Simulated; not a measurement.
# RbZn4As3Si4H4, a composed functional: a self-consistent calculation at fixed positions

Program: an electronic-structure code (development build), plane waves with its own PAW datasets. The cell is a stack of two films. It was generated, and needn't be a real material.

## Input

Lengths are in Å, energies in eV and positions fractional. Keys for the starting density, mixing and convergence are left out.

```yaml
crystal:
  lattice:
    - [3.512976, 0.010352, 0.016357]
    - [0.027621, 9.129609, -0.004977]
    - [0.043353, -0.004944, 9.24077]
  atoms:
    - { symbol: Rb, position: [0.378165, 0.288792, 0.045613] }
    - { symbol: Zn, position: [0.863748, 0.997574, 0.245411] }
    - { symbol: Zn, position: [0.373882, 0.068998, 0.54434] }
    - { symbol: Zn, position: [0.87014, 0.721368, 0.434581] }
    - { symbol: Zn, position: [0.37049, 0.650175, 0.139377] }
    - { symbol: As, position: [0.872094, 0.182617, 0.466749] }
    - { symbol: As, position: [0.88543, 0.540008, 0.218448] }
    - { symbol: As, position: [0.368013, 0.8607, 0.341845] }
    - { symbol: Si, position: [0.398637, 0.536353, 0.684733] }
    - { symbol: Si, position: [0.898612, 0.540008, 0.858677] }
    - { symbol: Si, position: [0.886034, 0.039334, 0.73908] }
    - { symbol: Si, position: [0.390661, 0.034931, 0.916284] }
    - { symbol: H, position: [0.402876, 0.036619, 0.683791] }
    - { symbol: H, position: [0.900901, 0.036931, 0.855296] }
    - { symbol: H, position: [0.89724, 0.538174, 0.741026] }
    - { symbol: H, position: [0.404466, 0.536733, 0.914411] }
kpoints:
  mp_grid: { grid: [5, 2, 2], shift: [0.0, 0.5, 0.5] }
magnetization:
  spin_polarized: false
scf:
  occupations: { method: gaussian, width: 0.0783 }
  lower_state_search: "off"
hamiltonian:
  pseudopotentials: { kind: paw }
  xc: { exchange: rpbe, correlation: none }
basis:
  ecutwfc: 420
```

## Result

- Free energy: -33352.3612 eV per cell, -2084.5226 eV per atom (its zero depends on the PAW datasets)
- Energy extrapolated to zero smearing: -33352.3472 eV per cell
- Valence electrons: 122
- k-points at the start of the run: 10
- Spin: not polarised

Electrons near each atom are the smooth valence density's integral over a sphere (radii in Å: Rb 1.40, Zn 1.40, As 1.40, Si 1.40, H 0.66). The spheres may overlap, only waves up to 11 Å⁻¹ are summed, and the values aren't ionic charges.

| Atom | Electrons |
|---|---|
| Rb 1 | 7.58 |
| Zn 2 | 11.36 |
| Zn 3 | 12.35 |
| Zn 4 | 11.35 |
| Zn 5 | 11.70 |
| As 6 | 14.33 |
| As 7 | 14.42 |
| As 8 | 14.45 |
| Si 9 | 3.17 |
| Si 10 | 4.12 |
| Si 11 | 4.19 |
| Si 12 | 3.33 |
| H 13 | 0.87 |
| H 14 | 1.04 |
| H 15 | 1.05 |
| H 16 | 0.65 |

Long-wave Fourier components of the smooth valence density, as its integral over the cell times exp(-iG·r), in electrons:

| h k l | d, Å | Re | Im |
|---|---|---|---|
| 0 0 1 | 9.241 | -20.5 | -38.6 |
| 0 1 0 | 9.130 | 12.3 | 9.56 |
| 0 1 -1 | 6.498 | -44.7 | -1.74 |
| 0 1 1 | 6.491 | -4.95 | 2.46 |
| 0 0 2 | 4.620 | -0.98 | 3.11 |
| 0 2 0 | 4.565 | 10.3 | -26.2 |
| 0 1 -2 | 4.124 | 16.2 | -33.5 |
| 0 1 2 | 4.120 | 1.84 | -5.84 |
| 0 2 -1 | 4.094 | 8.47 | 6.30 |
| 0 2 1 | 4.091 | 10.6 | 7.18 |
| 1 0 0 | 3.513 | 4.64 | 4.31 |
| 1 0 1 | 3.294 | -1.48 | -15.7 |
| 1 1 0 | 3.285 | -1.71 | -7.70 |
| 1 0 -1 | 3.273 | -14.4 | -1.41 |

This state isn't known to be the ground state.
